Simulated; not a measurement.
# RbF3VGe4Fe4, LDA: a self-consistent calculation at fixed positions

Program: an electronic-structure code (development build), plane waves with its own PAW datasets. The cell is a stack of two films. It was generated, and needn't be a real material.

## Input

Lengths are in Å, energies in eV and positions fractional. Keys for the starting density, mixing and convergence are left out.

```yaml
crystal:
  lattice:
    - [5.40005, 0.003344, -0.054298]
    - [0.002798, 4.479696, -0.033552]
    - [-0.085326, -0.063021, 8.576512]
  atoms:
    - { symbol: Rb, position: [0.722289, 0.074181, 0.098094] }
    - { symbol: F, position: [0.214984, 0.09592, 0.093303] }
    - { symbol: F, position: [0.963125, 0.571991, 0.282076] }
    - { symbol: F, position: [0.475086, 0.603109, 0.264256] }
    - { symbol: V, position: [0.201984, 0.570959, 0.088252], spin: 2.0 }
    - { symbol: Ge, position: [0.66796, 0.420655, 0.71688] }
    - { symbol: Ge, position: [0.172163, 0.233114, 0.879414] }
    - { symbol: Ge, position: [0.991833, 0.929748, 0.613212] }
    - { symbol: Ge, position: [0.479998, 0.737982, 0.46155] }
    - { symbol: Fe, position: [0.968106, 0.707001, 0.871843], spin: 4.0 }
    - { symbol: Fe, position: [0.477112, 0.938833, 0.724849], spin: 4.0 }
    - { symbol: Fe, position: [0.693016, 0.221409, 0.466993], spin: 4.0 }
    - { symbol: Fe, position: [0.203901, 0.434506, 0.60474], spin: 4.0 }
kpoints:
  mp_grid: { grid: [4, 4, 2], shift: [0.0, 0.0, 0.5] }
magnetization:
  spin_polarized: true
scf:
  occupations: { method: gaussian, width: 0.0399 }
hamiltonian:
  pseudopotentials: { kind: paw }
  xc: lda
basis:
  ecutwfc: 420
```

## Result

- Free energy: -42950.4103 eV per cell, -3303.8777 eV per atom (its zero depends on the PAW datasets)
- Energy extrapolated to zero smearing: -42950.4060 eV per cell
- Valence electrons: 163
- k-points at the start of the run: 16
- Spin: collinear
- Total spin moment of the cell: about 5.2 μB

Electrons near each atom are the smooth valence density's integral over a sphere (radii in Å: Rb 1.40, F 0.96, V 1.40, Ge 1.40, Fe 1.40). The spheres may overlap, only waves up to 11 Å⁻¹ are summed, and the values aren't ionic charges. The spin moments are the program's own, from other spheres that don't overlap.

| Atom | Electrons | Spin moment, μB |
|---|---|---|
| Rb 1 | 7.54 | 0.00 |
| F 2 | 6.72 | -0.01 |
| F 3 | 6.62 | 0.00 |
| F 4 | 6.75 | -0.01 |
| V 5 | 12.24 | -1.63 |
| Ge 6 | 13.21 | -0.06 |
| Ge 7 | 13.43 | -0.01 |
| Ge 8 | 13.08 | -0.05 |
| Ge 9 | 13.53 | -0.02 |
| Fe 10 | 15.88 | 1.53 |
| Fe 11 | 15.67 | 2.00 |
| Fe 12 | 15.60 | 1.99 |
| Fe 13 | 15.64 | 2.00 |

Long-wave Fourier components of the smooth valence density, as its integral over the cell times exp(-iG·r), in electrons:

| h k l | d, Å | Re | Im |
|---|---|---|---|
| 0 0 1 | 8.575 | -14.3 | 31.7 |
| 1 0 0 | 5.399 | 2.36 | -10.2 |
| 1 0 -1 | 4.611 | 20.5 | -23.8 |
| 1 0 1 | 4.528 | 25.2 | -10.9 |
| 0 1 0 | 4.479 | -9.83 | 3.55 |
| 0 0 2 | 4.287 | 1.46 | -14.3 |
| 0 1 -1 | 3.995 | -3.08 | -7.53 |
| 0 1 1 | 3.946 | 5.09 | 10.1 |
| 1 1 0 | 3.449 | -2.38 | 11.0 |
| 1 -1 0 | 3.446 | -9.97 | 7.61 |
| 1 0 -2 | 3.391 | 20.7 | -6.62 |
| 1 0 2 | 3.325 | -6.51 | -4.25 |
| 1 1 -1 | 3.227 | -21.8 | 17.1 |
| 1 -1 -1 | 3.199 | -5.69 | -19.1 |

This state isn't known to be the ground state.
